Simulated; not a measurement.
# MgI2O2H4, r2SCAN: a self-consistent calculation at fixed positions

Program: an electronic-structure code (development build), plane waves with its own PAW datasets. The cell is disordered. It was generated, and needn't be a real material.

## Input

Lengths are in Å, energies in eV and positions fractional. Keys for the starting density, mixing and convergence are left out.

```yaml
crystal:
  lattice:
    - [5.540998, 0.87904, -0.883632]
    - [-0.770753, 5.376603, 0.105069]
    - [-0.137944, -0.315948, 5.119023]
  atoms:
    - { symbol: Mg, position: [0.453057, 0.412046, 0.591756] }
    - { symbol: I, position: [0.256998, 0.06684, 0.042868] }
    - { symbol: I, position: [0.895934, 0.542836, 0.128309] }
    - { symbol: O, position: [0.070612, 0.695024, 0.68352] }
    - { symbol: O, position: [0.722424, 0.882243, 0.576277] }
    - { symbol: H, position: [0.690842, 0.177482, 0.288612] }
    - { symbol: H, position: [0.862678, 0.212295, 0.668115] }
    - { symbol: H, position: [0.56298, 0.802751, 0.868869] }
    - { symbol: H, position: [0.507538, 0.707149, 0.233316] }
kpoints:
  mp_grid: { grid: [3, 4, 4], shift: [0.5, 0.0, 0.5] }
magnetization:
  spin_polarized: false
scf:
  occupations: { method: fermi_dirac }
  lower_state_search: "off"
hamiltonian:
  pseudopotentials: { kind: paw }
  xc: r2scan
basis:
  ecutwfc: 500
```

## Result

- Free energy: -18168.7671 eV per cell, -2018.7519 eV per atom (its zero depends on the PAW datasets)
- Energy extrapolated to zero smearing: -18168.6889 eV per cell
- Valence electrons: 60
- k-points at the start of the run: 24
- Spin: not polarised

Electrons near each atom are the smooth valence density's integral over a sphere (radii in Å: Mg 1.40, I 1.40, O 0.95, H 0.66). The spheres may overlap, only waves up to 11 Å⁻¹ are summed, and the values aren't ionic charges.

| Atom | Electrons |
|---|---|
| Mg 1 | 8.42 |
| I 2 | 14.92 |
| I 3 | 14.85 |
| O 4 | 5.29 |
| O 5 | 5.23 |
| H 6 | 0.43 |
| H 7 | 0.42 |
| H 8 | 0.42 |
| H 9 | 0.46 |

Long-wave Fourier components of the smooth valence density, as its integral over the cell times exp(-iG·r), in electrons:

| h k l | d, Å | Re | Im |
|---|---|---|---|
| 1 0 0 | 5.575 | 5.25 | -3.16 |
| 0 1 0 | 5.429 | -5.06 | 2.57 |
| 0 0 1 | 5.033 | 8.76 | -1.83 |
| 1 0 -1 | 4.150 | 7.67 | -2.49 |
| 1 1 0 | 3.898 | -14.2 | -2.61 |
| 1 -1 0 | 3.880 | 2.69 | -20.1 |
| 0 1 -1 | 3.759 | 7.84 | -5.29 |
| 0 1 1 | 3.626 | 2.72 | -0.98 |
| 1 0 1 | 3.425 | 12.6 | -13.4 |
| 1 1 -1 | 3.351 | 0.34 | -31.2 |
| 1 -1 -1 | 3.245 | 0.03 | -21.4 |
| 1 -1 1 | 2.926 | -12.9 | -9.32 |
| 1 1 1 | 2.869 | -24.4 | -10.9 |
| 2 0 0 | 2.787 | -2.18 | 8.69 |

This state isn't known to be the ground state.
